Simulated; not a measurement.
# Sn3Nb, PBE: a self-consistent calculation at fixed positions

Program: an electronic-structure code (development build), plane waves with its own PAW datasets. The cell is a known structure type with other elements put in, at an estimated volume. It was generated, and needn't be a real material.

## Input

Lengths are in Å, energies in eV and positions fractional. Keys for the starting density, mixing and convergence are left out.

```yaml
crystal:
  lattice:
    - [4.481274, 0.0, 0.0]
    - [0.0, 4.481274, 0.0]
    - [0.0, 0.0, 4.481274]
  atoms:
    - { symbol: Sn, position: [0.0, 0.5, 0.5] }
    - { symbol: Sn, position: [0.5, 0.0, 0.5] }
    - { symbol: Sn, position: [0.5, 0.5, 0.0] }
    - { symbol: Nb, position: [0.0, 0.0, 0.0] }
kpoints:
  mp_grid: { grid: [4, 4, 4], shift: [0.5, 0.5, 0.5] }
magnetization:
  spin_polarized: false
scf:
  occupations: { method: fermi_dirac }
  lower_state_search: "off"
hamiltonian:
  pseudopotentials: { kind: paw }
  xc: pbe
basis:
  ecutwfc: 420
```

## Result

- Free energy: -22623.4886 eV per cell, -5655.8722 eV per atom (its zero depends on the PAW datasets)
- Energy extrapolated to zero smearing: -22623.4008 eV per cell
- Valence electrons: 55
- k-points at the start of the run: 4
- Spin: not polarised

Electrons near each atom are the smooth valence density's integral over a sphere (radii in Å: Sn 1.40, Nb 1.40). The spheres may overlap, only waves up to 11 Å⁻¹ are summed, and the values aren't ionic charges.

| Atom | Electrons |
|---|---|
| Sn 1 | 12.29 |
| Sn 2 | 12.29 |
| Sn 3 | 12.29 |
| Nb 4 | 11.14 |

Long-wave Fourier components of the smooth valence density, as its integral over the cell times exp(-iG·r), in electrons:

| h k l | d, Å | Re | Im |
|---|---|---|---|
| 0 0 1 | 4.481 | -1.17 | 0.00 |
| 0 1 0 | 4.481 | -1.17 | 0.00 |
| 1 0 0 | 4.481 | -1.17 | 0.00 |
| 0 1 1 | 3.169 | -1.42 | 0.00 |
| 0 1 -1 | 3.169 | -1.42 | 0.00 |
| 1 0 1 | 3.169 | -1.42 | 0.00 |
| 1 0 -1 | 3.169 | -1.42 | 0.00 |
| 1 1 0 | 3.169 | -1.42 | 0.00 |
| 1 -1 0 | 3.169 | -1.42 | 0.00 |
| 1 1 1 | 2.587 | 26.8 | 0.00 |
| 1 1 -1 | 2.587 | 26.8 | 0.00 |
| 1 -1 1 | 2.587 | 26.8 | 0.00 |
| 1 -1 -1 | 2.587 | 26.8 | 0.00 |
| 0 0 2 | 2.241 | 22.6 | 0.00 |

This state isn't known to be the ground state.
